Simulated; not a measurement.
# Pb3LuSi, PBE: a self-consistent calculation at fixed positions

Program: an electronic-structure code (development build), plane waves with its own PAW datasets. The cell is a crystal's, with a point defect. It was generated, and needn't be a real material.

## Input

Lengths are in Å, energies in eV and positions fractional. Keys for the starting density, mixing and convergence are left out.

```yaml
crystal:
  lattice:
    - [5.163863, 0.000577, -2.1e-05]
    - [0.000577, 5.163251, 0.00035]
    - [-2.1e-05, 0.00035, 5.16372]
  atoms:
    - { symbol: Pb, position: [0.012991, 0.547426, 0.494727] }
    - { symbol: Pb, position: [0.476481, 0.04006, 0.545512] }
    - { symbol: Pb, position: [0.507066, 0.547105, 0.005805] }
    - { symbol: Lu, position: [0.061183, 0.970542, 0.053551] }
    - { symbol: Si, position: [0.446757, 0.474174, 0.591957] }
kpoints:
  mp_grid: { grid: [4, 4, 4], shift: [0.0, 0.0, 0.0] }
magnetization:
  spin_polarized: false
scf:
  occupations: { method: fermi_dirac }
  lower_state_search: "off"
hamiltonian:
  pseudopotentials: { kind: paw }
  xc: pbe
basis:
  ecutwfc: 420
```

## Result

- Free energy: -51082.3962 eV per cell, -10216.4792 eV per atom (its zero depends on the PAW datasets)
- Energy extrapolated to zero smearing: -51082.3453 eV per cell
- Valence electrons: 71
- k-points at the start of the run: 36
- Spin: not polarised

Electrons near each atom are the smooth valence density's integral over a sphere (radii in Å: Pb 1.40, Lu 1.40, Si 1.40). The spheres may overlap, only waves up to 11 Å⁻¹ are summed, and the values aren't ionic charges.

| Atom | Electrons |
|---|---|
| Pb 1 | 12.22 |
| Pb 2 | 12.25 |
| Pb 3 | 12.30 |
| Lu 4 | 22.68 |
| Si 5 | 4.17 |

Long-wave Fourier components of the smooth valence density, as its integral over the cell times exp(-iG·r), in electrons:

| h k l | d, Å | Re | Im |
|---|---|---|---|
| 1 0 0 | 5.164 | 6.33 | -10.9 |
| 0 0 1 | 5.164 | 7.32 | -3.31 |
| 0 1 0 | 5.163 | 7.94 | 7.30 |
| 1 1 0 | 3.652 | 11.2 | -1.67 |
| 0 1 1 | 3.651 | 12.7 | 1.66 |
| 1 0 -1 | 3.651 | 10.1 | 5.28 |
| 1 0 1 | 3.651 | 6.82 | -13.0 |
| 0 1 -1 | 3.651 | 8.40 | 9.69 |
| 1 -1 0 | 3.651 | 9.21 | -13.1 |
| 1 1 1 | 2.982 | 34.3 | -16.7 |
| 1 1 -1 | 2.981 | 37.5 | -2.50 |
| 1 -1 -1 | 2.981 | 35.9 | 3.40 |
| 1 -1 1 | 2.981 | 31.2 | -8.74 |
| 2 0 0 | 2.582 | 30.1 | -10.2 |

This state isn't known to be the ground state.
